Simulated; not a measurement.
# Si2Mg6, r2SCAN: a self-consistent calculation at fixed positions

Program: an electronic-structure code (development build), plane waves with its own PAW datasets. The cell is a known structure type with other elements put in, at an estimated volume. It was generated, and needn't be a real material.

## Input

Lengths are in Å, energies in eV and positions fractional. Keys for the starting density, mixing and convergence are left out.

```yaml
crystal:
  lattice:
    - [6.141682, 0.0, 0.0]
    - [-3.070841, 5.318855, 0.0]
    - [0.0, 0.0, 4.936306]
  atoms:
    - { symbol: Si, position: [0.3333, 0.6667, 0.25] }
    - { symbol: Si, position: [0.6666, 0.3333, 0.75] }
    - { symbol: Mg, position: [0.833, 0.666, 0.25] }
    - { symbol: Mg, position: [0.167, 0.833, 0.75] }
    - { symbol: Mg, position: [0.334, 0.167, 0.25] }
    - { symbol: Mg, position: [0.167, 0.334, 0.75] }
    - { symbol: Mg, position: [0.833, 0.167, 0.25] }
    - { symbol: Mg, position: [0.666, 0.833, 0.75] }
kpoints:
  mp_grid: { grid: [4, 4, 4], shift: [0.0, 0.0, 0.0] }
magnetization:
  spin_polarized: false
scf:
  occupations: { method: gaussian, width: 0.0182 }
  lower_state_search: "off"
hamiltonian:
  pseudopotentials: { kind: paw }
  xc: r2scan
basis:
  ecutwfc: 500
```

## Result

- Free energy: -12836.2985 eV per cell, -1604.5373 eV per atom (its zero depends on the PAW datasets)
- Energy extrapolated to zero smearing: -12836.2969 eV per cell
- Valence electrons: 68
- k-points at the start of the run: 21
- Spin: not polarised

Electrons near each atom are the smooth valence density's integral over a sphere (radii in Å: Si 1.40, Mg 1.40). The spheres may overlap, only waves up to 11 Å⁻¹ are summed, and the values aren't ionic charges.

| Atom | Electrons |
|---|---|
| Si 1 | 3.07 |
| Si 2 | 3.07 |
| Mg 3 | 8.91 |
| Mg 4 | 8.91 |
| Mg 5 | 8.91 |
| Mg 6 | 8.91 |
| Mg 7 | 8.91 |
| Mg 8 | 8.91 |

Long-wave Fourier components of the smooth valence density, as its integral over the cell times exp(-iG·r), in electrons:

| h k l | d, Å | Re | Im |
|---|---|---|---|
| 0 1 0 | 5.319 | 5.86 | 0.00 |
| 1 0 0 | 5.319 | 5.86 | 0.00 |
| 1 -1 0 | 5.319 | 5.86 | 0.00 |
| 0 1 1 | 3.618 | -10.4 | 0.00 |
| 0 1 -1 | 3.618 | 10.4 | 0.00 |
| 1 0 1 | 3.618 | 10.4 | 0.00 |
| 1 0 -1 | 3.618 | -10.4 | 0.00 |
| 1 -1 1 | 3.618 | -10.4 | 0.00 |
| 1 -1 -1 | 3.618 | 10.4 | 0.00 |
| 1 1 0 | 3.071 | -11.9 | 0.00 |
| 1 -2 0 | 3.071 | -11.9 | 0.00 |
| 2 -1 0 | 3.071 | -11.9 | 0.00 |
| 0 2 0 | 2.659 | -20.6 | 0.00 |
| 2 0 0 | 2.659 | -20.6 | 0.00 |

This state isn't known to be the ground state.
